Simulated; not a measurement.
# Dy4Mo2Si4C2, r2SCAN: a self-consistent calculation at fixed positions

Program: an electronic-structure code (development build), plane waves with its own PAW datasets. The cell is a known structure type with other elements put in, at an estimated volume. It was generated, and needn't be a real material.

## Input

Lengths are in Å, energies in eV and positions fractional. Keys for the starting density, mixing and convergence are left out.

```yaml
crystal:
  lattice:
    - [6.91541495, 0.0, 0.0]
    - [0.0, 6.91541495, 0.0]
    - [0.0, 0.0, 4.15448933]
  atoms:
    - { symbol: Dy, position: [0.17667, 0.67667, 0.5] }
    - { symbol: Dy, position: [0.32333, 0.17667, 0.5] }
    - { symbol: Dy, position: [0.82333, 0.32333, 0.5] }
    - { symbol: Dy, position: [0.67667, 0.82333, 0.5] }
    - { symbol: Mo, position: [0.0, 0.0, 0.0] }
    - { symbol: Mo, position: [0.5, 0.5, 0.0] }
    - { symbol: Si, position: [0.37504, 0.87504, 0.0] }
    - { symbol: Si, position: [0.12496, 0.37504, 0.0] }
    - { symbol: Si, position: [0.62496, 0.12496, 0.0] }
    - { symbol: Si, position: [0.87504, 0.62496, 0.0] }
    - { symbol: C, position: [0.0, 0.0, 0.5] }
    - { symbol: C, position: [0.5, 0.5, 0.5] }
kpoints:
  mp_grid: { grid: [3, 3, 4], shift: [0.5, 0.5, 0.0] }
magnetization:
  spin_polarized: false
scf:
  occupations: { method: fermi_dirac }
  lower_state_search: standard
hamiltonian:
  pseudopotentials: { kind: paw }
  xc: r2scan
basis:
  ecutwfc: 500
```

## Result

- Free energy: -55456.4517 eV per cell, -4621.3710 eV per atom (its zero depends on the PAW datasets)
- Energy extrapolated to zero smearing: -55455.9675 eV per cell
- Valence electrons: 132
- k-points at the start of the run: 19 (the crystal's symmetry wasn't imposed)
- Spin: not polarised

Electrons near each atom are the smooth valence density's integral over a sphere (radii in Å: Dy 1.40, Mo 1.40, Si 1.40, C 1.06). The spheres may overlap, only waves up to 11 Å⁻¹ are summed, and the values aren't ionic charges.

| Atom | Electrons |
|---|---|
| Dy 1 | 17.98 |
| Dy 2 | 17.98 |
| Dy 3 | 17.98 |
| Dy 4 | 17.98 |
| Mo 5 | 12.81 |
| Mo 6 | 12.81 |
| Si 7 | 3.54 |
| Si 8 | 3.55 |
| Si 9 | 3.55 |
| Si 10 | 3.54 |
| C 11 | 3.82 |
| C 12 | 3.82 |

Long-wave Fourier components of the smooth valence density, as its integral over the cell times exp(-iG·r), in electrons:

| h k l | d, Å | Re | Im |
|---|---|---|---|
| 1 1 0 | 4.890 | 10.6 | 0.00 |
| 1 -1 0 | 4.890 | 10.6 | 0.00 |
| 0 0 1 | 4.154 | -38.6 | 0.01 |
| 0 2 0 | 3.458 | -10.5 | 0.00 |
| 2 0 0 | 3.458 | -10.5 | 0.00 |
| 1 1 1 | 3.166 | 19.0 | 0.03 |
| 1 1 -1 | 3.166 | 19.0 | 0.03 |
| 1 -1 1 | 3.166 | 19.0 | 0.03 |
| 1 -1 -1 | 3.166 | 19.0 | 0.03 |
| 1 2 0 | 3.093 | -33.3 | 0.01 |
| 1 -2 0 | 3.093 | 33.3 | -0.01 |
| 2 1 0 | 3.093 | 33.3 | 0.00 |
| 2 -1 0 | 3.093 | -33.3 | 0.00 |
| 0 2 1 | 2.658 | 36.8 | 0.00 |

This state isn't known to be the ground state.
